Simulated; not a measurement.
# Ag2Ge2Ca, r2SCAN: a self-consistent calculation at fixed positions

Program: an electronic-structure code (development build), plane waves with its own PAW datasets. The cell is strained, with displaced atoms. It was generated, and needn't be a real material.

## Input

Lengths are in Å, energies in eV and positions fractional. Keys for the starting density, mixing and convergence are left out.

```yaml
crystal:
  lattice:
    - [-0.031165, 4.349837, -0.034026]
    - [4.383862, -0.031165, -0.037086]
    - [2.223156, 2.202281, -5.620124]
  atoms:
    - { symbol: Ag, position: [0.731805, 0.266156, 0.524663] }
    - { symbol: Ag, position: [0.222306, 0.732053, 0.536807] }
    - { symbol: Ge, position: [0.372719, 0.373037, 0.243783] }
    - { symbol: Ge, position: [0.604449, 0.595336, 0.786391] }
    - { symbol: Ca, position: [0.967683, 0.04058, 0.989524] }
kpoints:
  mp_grid: { grid: [5, 5, 3], shift: [0.0, 0.5, 0.5] }
magnetization:
  spin_polarized: false
scf:
  occupations: { method: fermi_dirac, width: 0.011 }
  lower_state_search: "off"
hamiltonian:
  pseudopotentials: { kind: paw }
  xc: r2scan
basis:
  ecutwfc: 500
```

## Result

- Free energy: -25636.6844 eV per cell, -5127.3369 eV per atom (its zero depends on the PAW datasets)
- Energy extrapolated to zero smearing: -25636.6840 eV per cell
- Valence electrons: 76
- k-points at the start of the run: 38
- Spin: not polarised

Electrons near each atom are the smooth valence density's integral over a sphere (radii in Å: Ag 1.40, Ge 1.40, Ca 1.40). The spheres may overlap, only waves up to 11 Å⁻¹ are summed, and the values aren't ionic charges.

| Atom | Electrons |
|---|---|
| Ag 1 | 18.16 |
| Ag 2 | 18.17 |
| Ge 3 | 12.93 |
| Ge 4 | 13.09 |
| Ca 5 | 8.35 |

Long-wave Fourier components of the smooth valence density, as its integral over the cell times exp(-iG·r), in electrons:

| h k l | d, Å | Re | Im |
|---|---|---|---|
| 0 0 1 | 5.583 | -21.5 | 6.64 |
| 0 1 1 | 4.104 | -7.82 | -1.78 |
| 1 0 1 | 4.074 | -10.2 | 2.23 |
| 0 1 0 | 4.057 | -13.7 | -3.47 |
| 1 0 0 | 4.031 | -9.08 | 0.32 |
| 1 -1 0 | 3.110 | -0.81 | -1.59 |
| 1 1 1 | 3.065 | -0.41 | 2.68 |
| 0 1 2 | 2.861 | 15.2 | -1.35 |
| 1 0 2 | 2.850 | 14.1 | 0.83 |
| 0 1 -1 | 2.814 | 18.2 | 0.94 |
| 1 0 -1 | 2.806 | 13.9 | 1.90 |
| 0 0 2 | 2.792 | 9.61 | -4.89 |
| 1 -1 -1 | 2.718 | 28.7 | 9.69 |
| 1 -1 1 | 2.716 | 30.5 | 0.93 |

This state isn't known to be the ground state.
